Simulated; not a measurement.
# BaMg2Li2Si2, a composed functional: a self-consistent calculation at fixed positions

Program: an electronic-structure code (development build), plane waves with its own PAW datasets. The cell matches entry 8101152 of the Crystallography Open Database, at 0.986 times its volume per atom.

## Input

Lengths are in Å, energies in eV and positions fractional. Keys for the starting density, mixing and convergence are left out.

```yaml
crystal:
  lattice:
    - [2.278404, 3.946307, 0.0]
    - [-2.278404, 3.946307, 0.0]
    - [-2.278404, 1.315432, 8.6438]
  atoms:
    - { symbol: Ba, position: [0.0, 0.0, 0.0] }
    - { symbol: Mg, position: [0.86439, 0.27122, 0.59317] }
    - { symbol: Mg, position: [0.13561, 0.72878, 0.40683] }
    - { symbol: Li, position: [0.42941, 0.14118, 0.28823] }
    - { symbol: Li, position: [0.57059, 0.85882, 0.71177] }
    - { symbol: Si, position: [0.7579, 0.4842, 0.2737] }
    - { symbol: Si, position: [0.2421, 0.5158, 0.7263] }
kpoints:
  mp_grid: { grid: [3, 3, 1], shift: [0, 0, 0] }
magnetization:
  spin_polarized: false
scf:
  occupations: { method: methfessel_paxton, width: 0.0684 }
hamiltonian:
  pseudopotentials: { kind: paw }
  xc:
    exchange: hjs_pbesol
    correlation: pbesol
    exx: { coeff: 0.194, omega: 0.155 }
basis:
  ecutwfc: 420
```

## Result

The hybrid ran on the mesh above. Its free energy and density were then corrected to a 5×5×2 mesh, by adding the change that a PBEsol run showed between the two meshes.

- Free energy: -11374.2080 eV per cell, -1624.8869 eV per atom (its zero depends on the PAW datasets)
- Valence electrons: 44
- k-points at the start of the run: 4
- Spin: not polarised

Electrons near each atom are the smooth valence density's integral over a sphere (radii in Å: Ba 1.40, Mg 1.40, Li 1.40, Si 1.40). The spheres may overlap, only waves up to 11 Å⁻¹ are summed, and the values aren't ionic charges.

| Atom | Electrons |
|---|---|
| Ba 1 | 7.34 |
| Mg 2 | 8.96 |
| Mg 3 | 8.96 |
| Li 4 | 2.81 |
| Li 5 | 2.81 |
| Si 6 | 3.20 |
| Si 7 | 3.20 |

Long-wave Fourier components of the smooth valence density, as its integral over the cell times exp(-iG·r), in electrons:

| h k l | d, Å | Re | Im |
|---|---|---|---|
| 0 0 1 | 8.644 | -9.54 | 0.00 |
| 0 0 2 | 4.322 | 3.43 | 0.00 |
| 1 0 0 | 3.901 | 11.8 | 0.00 |
| 1 1 0 | 3.901 | 11.8 | 0.00 |
| 0 1 1 | 3.901 | 11.8 | 0.00 |
| 1 0 -1 | 3.775 | 1.61 | 0.00 |
| 0 1 0 | 3.775 | 1.64 | 0.00 |
| 1 1 1 | 3.775 | 1.61 | 0.00 |
| 1 0 1 | 3.371 | -8.03 | 0.00 |
| 1 1 -1 | 3.371 | -8.03 | 0.00 |
| 0 1 2 | 3.371 | -8.04 | 0.00 |
| 0 1 -1 | 3.140 | 0.29 | 0.00 |
| 1 0 -2 | 3.140 | 0.28 | 0.00 |
| 1 1 2 | 3.140 | 0.28 | 0.00 |

This state isn't known to be the ground state.
